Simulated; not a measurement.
# InCs2F6Mo, a composed functional: a self-consistent calculation at fixed positions

Program: an electronic-structure code (development build), plane waves with its own PAW datasets. The cell is a known structure type with other elements put in, at an estimated volume. It was generated, and needn't be a real material.

## Input

Lengths are in Å, energies in eV and positions fractional. Keys for the starting density, mixing and convergence are left out.

```yaml
crystal:
  lattice:
    - [0.0, 4.613614, 4.613614]
    - [4.613614, 0.0, 4.613614]
    - [4.613614, 4.613614, 0.0]
  atoms:
    - { symbol: In, position: [0.5, 0.5, 0.5] }
    - { symbol: Cs, position: [0.25, 0.25, 0.25] }
    - { symbol: Cs, position: [0.75, 0.75, 0.75] }
    - { symbol: F, position: [0.782, 0.218, 0.218] }
    - { symbol: F, position: [0.218, 0.782, 0.218] }
    - { symbol: F, position: [0.218, 0.782, 0.782] }
    - { symbol: F, position: [0.782, 0.218, 0.782] }
    - { symbol: F, position: [0.218, 0.218, 0.782] }
    - { symbol: F, position: [0.782, 0.782, 0.218] }
    - { symbol: Mo, position: [0.0, 0.0, 0.0] }
kpoints:
  mp_grid: { grid: [4, 4, 4], shift: [0.0, 0.0, 0.0] }
magnetization:
  spin_polarized: false
scf:
  occupations: { method: fermi_dirac }
  lower_state_search: "off"
hamiltonian:
  pseudopotentials: { kind: paw }
  xc: { exchange: r2scan, correlation: pbesol }
basis:
  ecutwfc: 500
```

## Result

- Free energy: -26862.4822 eV per cell, -2686.2482 eV per atom (its zero depends on the PAW datasets)
- Energy extrapolated to zero smearing: -26862.2775 eV per cell
- Valence electrons: 87
- k-points at the start of the run: 8
- Spin: not polarised

Electrons near each atom are the smooth valence density's integral over a sphere (radii in Å: In 1.40, Cs 1.40, F 0.96, Mo 1.40). The spheres may overlap, only waves up to 11 Å⁻¹ are summed, and the values aren't ionic charges.

| Atom | Electrons |
|---|---|
| In 1 | 11.26 |
| Cs 2 | 6.69 |
| Cs 3 | 6.69 |
| F 4 | 6.76 |
| F 5 | 6.76 |
| F 6 | 6.76 |
| F 7 | 6.76 |
| F 8 | 6.76 |
| F 9 | 6.76 |
| Mo 10 | 13.01 |

Long-wave Fourier components of the smooth valence density, as its integral over the cell times exp(-iG·r), in electrons:

| h k l | d, Å | Re | Im |
|---|---|---|---|
| 0 0 1 | 5.327 | 8.49 | 0.00 |
| 0 1 0 | 5.327 | 8.49 | 0.00 |
| 1 0 0 | 5.327 | 8.49 | 0.00 |
| 1 1 1 | 5.327 | 8.49 | 0.00 |
| 0 1 1 | 4.614 | 23.4 | 0.00 |
| 1 0 1 | 4.614 | 23.4 | 0.00 |
| 1 1 0 | 4.614 | 23.4 | 0.00 |
| 0 1 -1 | 3.262 | 13.6 | 0.00 |
| 1 0 -1 | 3.262 | 13.6 | 0.00 |
| 1 1 2 | 3.262 | 13.6 | 0.00 |
| 1 -1 0 | 3.262 | 13.6 | 0.00 |
| 1 2 1 | 3.262 | 13.6 | 0.00 |
| 2 1 1 | 3.262 | 13.6 | 0.00 |
| 0 1 2 | 2.782 | -1.81 | 0.00 |

This state isn't known to be the ground state.
